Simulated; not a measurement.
# K2PtS2, r2SCANh: a self-consistent calculation at fixed positions

Program: an electronic-structure code (development build), plane waves with its own PAW datasets. The cell matches entry 1534323 of the Crystallography Open Database, at 1.016 times its volume per atom.

## Input

Lengths are in Å, energies in eV and positions fractional. Keys for the starting density, mixing and convergence are left out.

```yaml
crystal:
  lattice:
    - [0.0, 0.0, 3.609304]
    - [4.710192, -3.559035, 1.804652]
    - [4.710192, 3.559035, -1.804652]
  atoms:
    - { symbol: K, position: [0.5, 0.692, 0.692] }
    - { symbol: K, position: [0.5, 0.308, 0.308] }
    - { symbol: Pt, position: [0.0, 0.0, 0.0] }
    - { symbol: S, position: [0.716, 0.784, 0.216] }
    - { symbol: S, position: [0.284, 0.216, 0.784] }
kpoints:
  mp_grid: { grid: [4, 2, 2], shift: [0, 0, 0] }
magnetization:
  spin_polarized: false
scf:
  occupations: { method: fermi_dirac }
hamiltonian:
  pseudopotentials: { kind: paw }
  xc: r2scanh
basis:
  ecutwfc: 500
```

## Result

The hybrid ran on the mesh above. Its free energy and density were then corrected to a 6×3×3 mesh, by adding the change that an r2SCAN run showed between the two meshes.

- Free energy: -17437.4152 eV per cell, -3487.4830 eV per atom (its zero depends on the PAW datasets)
- Valence electrons: 48
- k-points at the start of the run: 9
- Spin: not polarised

Electrons near each atom are the smooth valence density's integral over a sphere (radii in Å: K 1.40, Pt 1.40, S 1.32). The spheres may overlap, only waves up to 11 Å⁻¹ are summed, and the values aren't ionic charges.

| Atom | Electrons |
|---|---|
| K 1 | 7.84 |
| K 2 | 7.84 |
| Pt 3 | 17.18 |
| S 4 | 5.47 |
| S 5 | 5.47 |

Long-wave Fourier components of the smooth valence density, as its integral over the cell times exp(-iG·r), in electrons:

| h k l | d, Å | Re | Im |
|---|---|---|---|
| 0 0 1 | 5.679 | 12.3 | 0.00 |
| 0 1 0 | 5.679 | 12.3 | 0.00 |
| 0 1 1 | 4.710 | 13.1 | 0.00 |
| 0 1 -1 | 3.559 | 17.7 | 0.00 |
| 1 0 -1 | 3.370 | 9.51 | 0.00 |
| 1 1 0 | 3.370 | 9.51 | 0.00 |
| 1 0 0 | 3.219 | -0.27 | 0.00 |
| 1 1 -1 | 3.219 | -0.27 | 0.00 |
| 0 1 2 | 2.873 | 19.8 | 0.00 |
| 0 2 1 | 2.873 | 19.8 | 0.00 |
| 0 0 2 | 2.840 | -1.16 | 0.00 |
| 0 2 0 | 2.840 | -1.16 | 0.00 |
| 1 0 -2 | 2.658 | 15.5 | 0.00 |
| 1 1 1 | 2.658 | 15.5 | 0.00 |

This state isn't known to be the ground state.
